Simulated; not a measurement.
# Cs2Ni2Cl6, r2SCAN: a self-consistent calculation at fixed positions

Program: an electronic-structure code (development build), plane waves with its own PAW datasets. The cell is a slab in vacuum. It was generated, and needn't be a real material.

## Input

Lengths are in Å, energies in eV and positions fractional. Keys for the starting density, mixing and convergence are left out.

```yaml
crystal:
  lattice:
    - [5.840045, 0.0, 0.0]
    - [-0.326886, 7.358385, 0.0]
    - [0.0, 0.0, 13.438005]
  atoms:
    - { symbol: Cs, position: [0.763967, 0.244478, 0.08452] }
    - { symbol: Cs, position: [0.267569, 0.273613, 0.380373] }
    - { symbol: Ni, position: [0.022157, 0.752239, 0.222523] }
    - { symbol: Ni, position: [0.521172, 0.763601, 0.230938] }
    - { symbol: Cl, position: [0.315304, 0.737318, 0.377472] }
    - { symbol: Cl, position: [0.812861, 0.523345, 0.309363] }
    - { symbol: Cl, position: [0.28685, 0.516498, 0.156926] }
    - { symbol: Cl, position: [0.749839, 0.763636, 0.097986] }
    - { symbol: Cl, position: [0.2677, 0.982502, 0.149366] }
    - { symbol: Cl, position: [0.786181, 0.991639, 0.313906] }
kpoints:
  mp_grid: { grid: [3, 3, 1], shift: [0.5, 0.5, 0.0] }
magnetization:
  spin_polarized: false
scf:
  occupations: { method: fermi_dirac, width: 0.0318 }
  lower_state_search: "off"
hamiltonian:
  pseudopotentials: { kind: paw }
  xc: r2scan
basis:
  ecutwfc: 500
```

## Result

- Free energy: -29575.7241 eV per cell, -2957.5724 eV per atom (its zero depends on the PAW datasets)
- Energy extrapolated to zero smearing: -29575.6988 eV per cell
- Valence electrons: 96
- k-points at the start of the run: 5
- Spin: not polarised

Electrons near each atom are the smooth valence density's integral over a sphere (radii in Å: Cs 1.40, Ni 1.38, Cl 1.28). The spheres may overlap, only waves up to 11 Å⁻¹ are summed, and the values aren't ionic charges.

| Atom | Electrons |
|---|---|
| Cs 1 | 6.68 |
| Cs 2 | 6.68 |
| Ni 3 | 17.27 |
| Ni 4 | 17.38 |
| Cl 5 | 6.20 |
| Cl 6 | 6.21 |
| Cl 7 | 6.22 |
| Cl 8 | 6.28 |
| Cl 9 | 6.23 |
| Cl 10 | 6.19 |

Long-wave Fourier components of the smooth valence density, as its integral over the cell times exp(-iG·r), in electrons:

| h k l | d, Å | Re | Im |
|---|---|---|---|
| 0 0 1 | 13.438 | 9.51 | -77.5 |
| 0 1 0 | 7.358 | 0.97 | 34.9 |
| 0 0 2 | 6.719 | -39.1 | -11.3 |
| 0 1 1 | 6.454 | 36.7 | 3.90 |
| 0 1 -1 | 6.454 | -32.8 | 5.60 |
| 1 0 0 | 5.834 | -0.92 | -0.03 |
| 1 0 1 | 5.352 | 0.34 | 7.50 |
| 1 0 -1 | 5.352 | 1.65 | 6.98 |
| 0 1 2 | 4.962 | 9.10 | -34.7 |
| 0 1 -2 | 4.962 | -10.4 | -30.2 |
| 1 -1 0 | 4.674 | -0.90 | 4.01 |
| 0 0 3 | 4.479 | -8.27 | 11.1 |
| 1 1 0 | 4.476 | -1.15 | 0.37 |
| 1 -1 1 | 4.414 | 1.32 | -1.35 |

This state isn't known to be the ground state.
